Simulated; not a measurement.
# Cd8F16, r2SCAN: a self-consistent calculation at fixed positions

Program: an electronic-structure code (development build), plane waves with its own PAW datasets. The cell is disordered. It was generated, and needn't be a real material.

## Input

Lengths are in Å, energies in eV and positions fractional. Keys for the starting density, mixing and convergence are left out.

```yaml
crystal:
  lattice:
    - [7.0256, 0.449378, 0.057635]
    - [-0.361623, 7.78484, 1.466769]
    - [0.817315, 0.257907, 6.063302]
  atoms:
    - { symbol: Cd, position: [0.15737, 0.889063, 0.040342] }
    - { symbol: Cd, position: [0.52958, 0.310227, 0.75748] }
    - { symbol: Cd, position: [0.731384, 0.761249, 0.201156] }
    - { symbol: Cd, position: [0.678638, 0.100002, 0.371729] }
    - { symbol: Cd, position: [0.408224, 0.692885, 0.722426] }
    - { symbol: Cd, position: [0.905957, 0.415683, 0.419671] }
    - { symbol: Cd, position: [0.125397, 0.968691, 0.514799] }
    - { symbol: Cd, position: [0.321882, 0.313739, 0.255936] }
    - { symbol: F, position: [0.907777, 0.534169, 0.009422] }
    - { symbol: F, position: [0.048041, 0.677274, 0.760201] }
    - { symbol: F, position: [0.229662, 0.157015, 0.744683] }
    - { symbol: F, position: [0.143753, 0.570451, 0.091026] }
    - { symbol: F, position: [0.412182, 0.629335, 0.137133] }
    - { symbol: F, position: [0.166703, 0.315098, 0.920496] }
    - { symbol: F, position: [0.291137, 0.567234, 0.432054] }
    - { symbol: F, position: [0.73682, 0.621599, 0.81342] }
    - { symbol: F, position: [0.939019, 0.198604, 0.051121] }
    - { symbol: F, position: [0.711936, 0.852643, 0.685663] }
    - { symbol: F, position: [0.060622, 0.681296, 0.453382] }
    - { symbol: F, position: [0.578628, 0.99386, 0.862265] }
    - { symbol: F, position: [0.567926, 0.482698, 0.363905] }
    - { symbol: F, position: [0.8735, 0.939873, 0.841708] }
    - { symbol: F, position: [0.933821, 0.167342, 0.731646] }
    - { symbol: F, position: [0.388474, 0.81942, 0.317443] }
kpoints:
  mp_grid: { grid: [3, 3, 3], shift: [0.5, 0.0, 0.0] }
magnetization:
  spin_polarized: false
scf:
  occupations: { method: fermi_dirac }
  lower_state_search: "off"
hamiltonian:
  pseudopotentials: { kind: paw }
  xc: r2scan
basis:
  ecutwfc: 500
```

## Result

- Free energy: -79071.1337 eV per cell, -3294.6306 eV per atom (its zero depends on the PAW datasets)
- Energy extrapolated to zero smearing: -79070.9793 eV per cell
- Valence electrons: 272
- k-points at the start of the run: 14
- Spin: not polarised

Electrons near each atom are the smooth valence density's integral over a sphere (radii in Å: Cd 1.40, F 0.96). The spheres may overlap, only waves up to 11 Å⁻¹ are summed, and the values aren't ionic charges.

| Atom | Electrons |
|---|---|
| Cd 1 | 18.35 |
| Cd 2 | 18.37 |
| Cd 3 | 18.35 |
| Cd 4 | 18.48 |
| Cd 5 | 18.39 |
| Cd 6 | 18.41 |
| Cd 7 | 18.45 |
| Cd 8 | 18.48 |
| F 9 | 6.55 |
| F 10 | 6.62 |
| F 11 | 6.65 |
| F 12 | 6.62 |
| F 13 | 6.67 |
| F 14 | 6.60 |
| F 15 | 6.66 |
| F 16 | 6.57 |
| F 17 | 6.58 |
| F 18 | 6.62 |
| F 19 | 6.62 |
| F 20 | 6.64 |
| F 21 | 6.66 |
| F 22 | 6.66 |
| F 23 | 6.61 |
| F 24 | 6.67 |

Long-wave Fourier components of the smooth valence density, as its integral over the cell times exp(-iG·r), in electrons:

| h k l | d, Å | Re | Im |
|---|---|---|---|
| 0 1 0 | 7.738 | -2.35 | 15.1 |
| 1 0 0 | 6.966 | 3.86 | -10.2 |
| 0 0 1 | 5.914 | -9.14 | -4.45 |
| 0 1 1 | 5.288 | 0.24 | 24.7 |
| 1 -1 0 | 5.212 | 8.38 | 1.46 |
| 1 1 0 | 5.144 | 14.7 | 7.93 |
| 1 0 1 | 4.866 | 6.37 | -10.4 |
| 1 1 1 | 4.477 | -9.36 | 19.9 |
| 0 1 -1 | 4.271 | 1.10 | -1.26 |
| 1 0 -1 | 4.220 | 4.76 | -2.29 |
| 1 -1 -1 | 3.989 | 8.67 | -3.53 |
| 0 2 0 | 3.869 | -17.5 | 6.46 |
| 1 -1 1 | 3.836 | 22.2 | 7.43 |
| 0 2 1 | 3.619 | -3.35 | -5.88 |

This state isn't known to be the ground state.
